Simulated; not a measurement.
# O7Mg2P2, r2SCAN: a self-consistent calculation at fixed positions

Program: an electronic-structure code (development build), plane waves with its own PAW datasets. The cell is a known structure type with other elements put in, at an estimated volume. It was generated, and needn't be a real material.

## Input

Lengths are in Å, energies in eV and positions fractional. Keys for the starting density, mixing and convergence are left out.

```yaml
crystal:
  lattice:
    - [3.402767, 4.403581, 0.0]
    - [3.402767, -4.403581, 0.0]
    - [1.021354, 0.0, -4.546897]
  atoms:
    - { symbol: O, position: [0.0, 0.0, 0.0] }
    - { symbol: O, position: [0.388, 0.078, 0.292] }
    - { symbol: O, position: [0.922, 0.612, 0.708] }
    - { symbol: O, position: [0.612, 0.922, 0.708] }
    - { symbol: O, position: [0.078, 0.388, 0.292] }
    - { symbol: Mg, position: [0.307, 0.693, 0.5] }
    - { symbol: Mg, position: [0.693, 0.307, 0.5] }
    - { symbol: P, position: [0.21, 0.21, 0.108] }
    - { symbol: P, position: [0.79, 0.79, 0.892] }
    - { symbol: O, position: [0.392, 0.392, 0.767] }
    - { symbol: O, position: [0.608, 0.608, 0.233] }
kpoints:
  mp_grid: { grid: [4, 4, 4], shift: [0.0, 0.0, 0.5] }
magnetization:
  spin_polarized: false
scf:
  occupations: { method: cold, width: 0.0143 }
  lower_state_search: "off"
hamiltonian:
  pseudopotentials: { kind: paw }
  xc: r2scan
basis:
  ecutwfc: 500
```

## Result

- Free energy: -9359.7098 eV per cell, -850.8827 eV per atom (its zero depends on the PAW datasets)
- Energy extrapolated to zero smearing: -9359.7098 eV per cell
- Valence electrons: 72
- k-points at the start of the run: 20
- Spin: not polarised

Electrons near each atom are the smooth valence density's integral over a sphere (radii in Å: O 0.95, Mg 1.40, P 1.39). The spheres may overlap, only waves up to 11 Å⁻¹ are summed, and the values aren't ionic charges.

| Atom | Electrons |
|---|---|
| O 1 | 6.01 |
| O 2 | 5.80 |
| O 3 | 5.80 |
| O 4 | 5.80 |
| O 5 | 5.80 |
| Mg 6 | 9.12 |
| Mg 7 | 9.12 |
| P 8 | 7.34 |
| P 9 | 7.34 |
| O 10 | 5.72 |
| O 11 | 5.72 |

Long-wave Fourier components of the smooth valence density, as its integral over the cell times exp(-iG·r), in electrons:

| h k l | d, Å | Re | Im |
|---|---|---|---|
| 0 1 0 | 5.302 | -6.35 | 0.00 |
| 1 0 0 | 5.302 | -6.35 | 0.00 |
| 0 0 1 | 4.547 | -11.2 | 0.00 |
| 1 -1 0 | 4.404 | 1.36 | 0.00 |
| 0 1 1 | 3.795 | 2.80 | 0.00 |
| 1 0 1 | 3.795 | 2.80 | 0.00 |
| 1 1 0 | 3.320 | -0.57 | 0.00 |
| 0 1 -1 | 3.187 | 15.4 | 0.00 |
| 1 0 -1 | 3.187 | 15.4 | 0.00 |
| 1 -1 1 | 3.163 | 20.6 | 0.00 |
| 1 -1 -1 | 3.163 | 20.6 | 0.00 |
| 1 1 1 | 3.014 | -20.3 | 0.00 |
| 1 -2 0 | 2.685 | 8.29 | 0.00 |
| 2 -1 0 | 2.685 | 8.29 | 0.00 |

This state isn't known to be the ground state.
